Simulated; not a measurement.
# Ba4Sb4Zn2, PBE: a self-consistent calculation at fixed positions

Program: an electronic-structure code (development build), plane waves with its own PAW datasets. The cell is strained, with displaced atoms. It was generated, and needn't be a real material.

## Input

Lengths are in Å, energies in eV and positions fractional. Keys for the starting density, mixing and convergence are left out.

```yaml
crystal:
  lattice:
    - [0.062755, -0.046696, 7.046742]
    - [7.201813, -3.648955, 3.611216]
    - [7.074389, 3.521872, -3.48378]
  atoms:
    - { symbol: Ba, position: [0.269293, 0.08952, 0.641001] }
    - { symbol: Ba, position: [0.702137, 0.932657, 0.359308] }
    - { symbol: Ba, position: [0.181194, 0.664115, 0.074691] }
    - { symbol: Ba, position: [0.814235, 0.309956, 0.950322] }
    - { symbol: Sb, position: [0.309514, 0.822453, 0.412528] }
    - { symbol: Sb, position: [0.685845, 0.193514, 0.597391] }
    - { symbol: Sb, position: [0.224033, 0.392988, 0.827462] }
    - { symbol: Sb, position: [0.789797, 0.586437, 0.184754] }
    - { symbol: Zn, position: [0.238061, 0.512213, 0.490699] }
    - { symbol: Zn, position: [0.777101, 0.47724, 0.523258] }
kpoints:
  mp_grid: { grid: [4, 3, 3], shift: [0.5, 0.5, 0.5] }
magnetization:
  spin_polarized: false
scf:
  occupations: { method: fermi_dirac }
  lower_state_search: "off"
hamiltonian:
  pseudopotentials: { kind: paw }
  xc: pbe
basis:
  ecutwfc: 420
```

## Result

- Free energy: -56382.7913 eV per cell, -5638.2791 eV per atom (its zero depends on the PAW datasets)
- Energy extrapolated to zero smearing: -56382.7827 eV per cell
- Valence electrons: 124
- k-points at the start of the run: 18
- Spin: not polarised

Electrons near each atom are the smooth valence density's integral over a sphere (radii in Å: Ba 1.40, Sb 1.40, Zn 1.40). The spheres may overlap, only waves up to 11 Å⁻¹ are summed, and the values aren't ionic charges.

| Atom | Electrons |
|---|---|
| Ba 1 | 7.38 |
| Ba 2 | 7.35 |
| Ba 3 | 7.36 |
| Ba 4 | 7.37 |
| Sb 5 | 13.17 |
| Sb 6 | 13.22 |
| Sb 7 | 13.18 |
| Sb 8 | 13.16 |
| Zn 9 | 11.22 |
| Zn 10 | 11.21 |

Long-wave Fourier components of the smooth valence density, as its integral over the cell times exp(-iG·r), in electrons:

| h k l | d, Å | Re | Im |
|---|---|---|---|
| 0 1 1 | 7.136 | 27.2 | -0.31 |
| 0 1 0 | 6.419 | -26.4 | -4.12 |
| 1 1 0 | 6.362 | -1.13 | -0.37 |
| 0 0 1 | 6.328 | -28.0 | 0.11 |
| 1 0 -1 | 6.274 | 1.84 | 1.30 |
| 1 1 -1 | 5.042 | 2.24 | 1.05 |
| 1 0 0 | 4.976 | 0.80 | -0.67 |
| 1 2 0 | 4.168 | 20.7 | -1.31 |
| 1 1 1 | 4.082 | -20.2 | 2.05 |
| 1 -1 -1 | 4.082 | 23.8 | -1.51 |
| 1 0 -2 | 4.070 | -23.2 | 0.25 |
| 0 2 1 | 3.989 | -18.7 | -5.80 |
| 1 2 1 | 3.975 | 0.28 | 0.78 |
| 0 1 2 | 3.924 | -16.0 | 2.64 |

This state isn't known to be the ground state.
